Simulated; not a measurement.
# Sr2Au2Bi2, PBE with spin-orbit coupling: a self-consistent calculation at fixed positions

Program: an electronic-structure code (development build), plane waves with its own PAW datasets. The cell matches entry 1510602 of the Crystallography Open Database, at 1.030 times its volume per atom.

## Input

Lengths are in Å, energies in eV and positions fractional. Keys for the starting density, mixing and convergence are left out.

```yaml
crystal:
  lattice:
    - [2.42142, 4.194021, 0.0]
    - [-2.42142, 4.194021, 0.0]
    - [0.0, 0.0, 8.763572]
  atoms:
    - { symbol: Sr, position: [0.3333, 0.3334, 0.25] }
    - { symbol: Sr, position: [0.6666, 0.6667, 0.75] }
    - { symbol: Au, position: [0.0, 0.0, 0.0] }
    - { symbol: Au, position: [0.0, 0.0, 0.5] }
    - { symbol: Bi, position: [0.3333, 0.3334, 0.75] }
    - { symbol: Bi, position: [0.6666, 0.6667, 0.25] }
kpoints:
  mp_grid: { grid: [4, 4, 2], shift: [0.0, 0.0, 0.5] }
magnetization:
  noncollinear: true
  spin_orbit: true
scf:
  occupations: { method: fermi_dirac, width: 0.0106 }
hamiltonian:
  pseudopotentials: { kind: paw_fr }
  xc: pbe
basis:
  ecutwfc: 420
```

## Result

- Free energy: -58338.7741 eV per cell, -9723.1290 eV per atom (its zero depends on the PAW datasets)
- Energy extrapolated to zero smearing: -58338.7740 eV per cell
- Valence electrons: 88
- k-points at the start of the run: 7
- Spin: spinor wavefunctions, with every site's spin moment under 0.01 μB

Electrons near each atom are the smooth valence density's integral over a sphere (radii in Å: Sr 1.40, Au 1.40, Bi 1.40). The spheres may overlap, only waves up to 11 Å⁻¹ are summed, and the values aren't ionic charges.

| Atom | Electrons |
|---|---|
| Sr 1 | 8.26 |
| Sr 2 | 8.26 |
| Au 3 | 17.67 |
| Au 4 | 17.67 |
| Bi 5 | 13.08 |
| Bi 6 | 13.08 |

Long-wave Fourier components of the smooth valence density, as its integral over the cell times exp(-iG·r), in electrons:

| h k l | d, Å | Re | Im |
|---|---|---|---|
| 0 0 2 | 4.382 | -5.01 | 0.00 |
| 0 1 0 | 4.194 | 12.6 | 0.01 |
| 1 0 0 | 4.194 | 12.6 | -0.01 |
| 1 1 0 | 4.194 | 12.6 | 0.00 |
| 0 1 1 | 3.783 | 6.92 | 0.00 |
| 0 1 -1 | 3.783 | -6.92 | 0.00 |
| 1 0 1 | 3.783 | 6.92 | 0.00 |
| 1 0 -1 | 3.783 | -6.92 | 0.00 |
| 1 1 1 | 3.783 | -6.92 | 0.00 |
| 1 1 -1 | 3.783 | 6.92 | 0.00 |
| 0 1 2 | 3.030 | 36.4 | 0.00 |
| 0 1 -2 | 3.030 | 36.4 | 0.00 |
| 1 0 2 | 3.030 | 36.4 | 0.00 |
| 1 0 -2 | 3.030 | 36.4 | 0.00 |

This state isn't known to be the ground state.
